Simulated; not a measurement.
# Pd8Br4Si8, PBE: a self-consistent calculation at fixed positions

Program: an electronic-structure code (development build), plane waves with its own PAW datasets. The cell is a slab in vacuum. It was generated, and needn't be a real material.

## Input

Lengths are in Å, energies in eV and positions fractional. Keys for the starting density, mixing and convergence are left out.

```yaml
crystal:
  lattice:
    - [5.775617, 0.0, 0.0]
    - [1.493634, 3.877711, 0.0]
    - [0.0, 0.0, 22.450006]
  atoms:
    - { symbol: Pd, position: [0.65997, 0.734753, 0.09443] }
    - { symbol: Pd, position: [0.022328, 0.466854, 0.268376] }
    - { symbol: Pd, position: [0.305098, 0.377865, 0.441453] }
    - { symbol: Pd, position: [0.564355, 0.225365, 0.614603] }
    - { symbol: Pd, position: [0.506617, 0.265608, 0.017162] }
    - { symbol: Pd, position: [0.82841, 0.094151, 0.175022] }
    - { symbol: Pd, position: [0.107607, 0.966014, 0.353389] }
    - { symbol: Pd, position: [0.371894, 0.84441, 0.523808] }
    - { symbol: Br, position: [0.118725, 0.983356, 0.06155] }
    - { symbol: Br, position: [0.359056, 0.818751, 0.217304] }
    - { symbol: Br, position: [0.70648, 0.687733, 0.389504] }
    - { symbol: Br, position: [0.978276, 0.521302, 0.562962] }
    - { symbol: Si, position: [0.445149, 0.252205, 0.119959] }
    - { symbol: Si, position: [0.753869, 0.145304, 0.297927] }
    - { symbol: Si, position: [0.988991, 0.040335, 0.457245] }
    - { symbol: Si, position: [0.348049, 0.832747, 0.641426] }
    - { symbol: Si, position: [0.067246, 0.448594, 0.159007] }
    - { symbol: Si, position: [0.369572, 0.316145, 0.328112] }
    - { symbol: Si, position: [0.658322, 0.225282, 0.493118] }
    - { symbol: Si, position: [0.979952, 0.994792, 0.663868] }
kpoints:
  mp_grid: { grid: [4, 5, 1], shift: [0.5, 0.0, 0.0] }
magnetization:
  spin_polarized: false
scf:
  occupations: { method: fermi_dirac }
  lower_state_search: "off"
hamiltonian:
  pseudopotentials: { kind: paw }
  xc: pbe
basis:
  ecutwfc: 420
```

## Result

- Free energy: -71996.8892 eV per cell, -3599.8445 eV per atom (its zero depends on the PAW datasets)
- Energy extrapolated to zero smearing: -71996.7169 eV per cell
- Valence electrons: 204
- k-points at the start of the run: 10
- Spin: not polarised

Electrons near each atom are the smooth valence density's integral over a sphere (radii in Å: Pd 1.40, Br 1.40, Si 1.40). The spheres may overlap, only waves up to 11 Å⁻¹ are summed, and the values aren't ionic charges.

| Atom | Electrons |
|---|---|
| Pd 1 | 17.42 |
| Pd 2 | 17.45 |
| Pd 3 | 17.41 |
| Pd 4 | 17.26 |
| Pd 5 | 17.14 |
| Pd 6 | 17.39 |
| Pd 7 | 17.50 |
| Pd 8 | 17.24 |
| Br 9 | 5.99 |
| Br 10 | 6.04 |
| Br 11 | 6.03 |
| Br 12 | 5.95 |
| Si 13 | 3.98 |
| Si 14 | 3.58 |
| Si 15 | 3.69 |
| Si 16 | 3.51 |
| Si 17 | 3.56 |
| Si 18 | 3.61 |
| Si 19 | 3.81 |
| Si 20 | 3.23 |

Long-wave Fourier components of the smooth valence density, as its integral over the cell times exp(-iG·r), in electrons:

| h k l | d, Å | Re | Im |
|---|---|---|---|
| 0 0 1 | 22.450 | -34.0 | -70.7 |
| 0 0 2 | 11.225 | 25.9 | -35.8 |
| 0 0 3 | 7.483 | 4.56 | -5.38 |
| 0 0 4 | 5.612 | -7.75 | -17.1 |
| 1 0 0 | 5.390 | -14.6 | -6.72 |
| 1 0 1 | 5.241 | -3.07 | 5.09 |
| 1 0 -1 | 5.241 | -4.26 | 60.6 |
| 1 0 2 | 4.859 | -13.9 | 12.7 |
| 1 0 -2 | 4.859 | -79.5 | -40.2 |
| 0 0 5 | 4.490 | 9.11 | -11.1 |
| 1 0 3 | 4.373 | -1.29 | 6.83 |
| 1 0 -3 | 4.373 | 0.81 | -14.9 |
| 1 0 4 | 3.887 | -2.23 | -16.2 |
| 1 0 -4 | 3.887 | -1.85 | -26.5 |

This state isn't known to be the ground state.
